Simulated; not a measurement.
# Bi4I4S5, revPBE: a self-consistent calculation at fixed positions

Program: an electronic-structure code (development build), plane waves with its own PAW datasets. The cell is a crystal's, with a point defect. It was generated, and needn't be a real material.

## Input

Lengths are in Å, energies in eV and positions fractional. Keys for the starting density, mixing and convergence are left out.

```yaml
crystal:
  lattice:
    - [8.751965, 0.00776, 0.097943]
    - [0.003766, 4.277468, 0.00571]
    - [0.119085, 0.014306, 10.847969]
  atoms:
    - { symbol: Bi, position: [0.868061, 0.248368, 0.393629] }
    - { symbol: Bi, position: [0.64919, 0.767769, 0.865229] }
    - { symbol: Bi, position: [0.376341, 0.157733, 0.141191] }
    - { symbol: Bi, position: [0.165302, 0.733578, 0.629177] }
    - { symbol: I, position: [0.016413, 0.810253, 0.168338] }
    - { symbol: I, position: [0.480435, 0.249059, 0.681779] }
    - { symbol: I, position: [0.507642, 0.770635, 0.318297] }
    - { symbol: I, position: [0.977788, 0.230915, 0.840915] }
    - { symbol: S, position: [0.169263, 0.294231, 0.456073] }
    - { symbol: S, position: [0.333916, 0.718325, 0.960216] }
    - { symbol: S, position: [0.669529, 0.266194, 0.049267] }
    - { symbol: S, position: [0.855387, 0.745927, 0.55539] }
    - { symbol: S, position: [0.748004, 0.871382, 0.194763] }
kpoints:
  mp_grid: { grid: [2, 4, 2], shift: [0.5, 0.0, 0.5] }
magnetization:
  spin_polarized: false
scf:
  occupations: { method: fermi_dirac }
  lower_state_search: "off"
hamiltonian:
  pseudopotentials: { kind: paw }
  xc: revpbe
total_charge: 1
basis:
  ecutwfc: 420
```

## Result

- Free energy: -84238.8815 eV per cell, -6479.9140 eV per atom (its zero depends on the PAW datasets)
- Energy extrapolated to zero smearing: -84238.8146 eV per cell
- Valence electrons: 157
- k-points at the start of the run: 8
- Spin: not polarised

Electrons near each atom are the smooth valence density's integral over a sphere (radii in Å: Bi 1.40, I 1.40, S 1.32). The spheres may overlap, only waves up to 11 Å⁻¹ are summed, and the values aren't ionic charges.

| Atom | Electrons |
|---|---|
| Bi 1 | 12.58 |
| Bi 2 | 12.49 |
| Bi 3 | 12.62 |
| Bi 4 | 12.49 |
| I 5 | 15.10 |
| I 6 | 15.02 |
| I 7 | 15.14 |
| I 8 | 15.00 |
| S 9 | 5.17 |
| S 10 | 5.07 |
| S 11 | 5.15 |
| S 12 | 5.15 |
| S 13 | 5.37 |

Long-wave Fourier components of the smooth valence density, as its integral over the cell times exp(-iG·r), in electrons:

| h k l | d, Å | Re | Im |
|---|---|---|---|
| 0 0 1 | 10.846 | 2.77 | -4.46 |
| 1 0 0 | 8.750 | -1.16 | 4.08 |
| 1 0 1 | 6.885 | -1.38 | 5.25 |
| 1 0 -1 | 6.738 | -7.28 | 3.40 |
| 0 0 2 | 5.423 | -21.5 | -3.23 |
| 1 0 2 | 4.656 | -18.2 | 2.54 |
| 1 0 -2 | 4.564 | 36.0 | -3.88 |
| 2 0 0 | 4.375 | 30.5 | 5.23 |
| 0 1 0 | 4.277 | 14.2 | 3.39 |
| 2 0 1 | 4.089 | 17.0 | -4.41 |
| 2 0 -1 | 4.027 | -12.3 | 0.04 |
| 0 1 1 | 3.983 | 21.6 | -8.25 |
| 0 1 -1 | 3.976 | -5.75 | 12.6 |
| 1 1 0 | 3.845 | -0.25 | -0.41 |

This state isn't known to be the ground state.
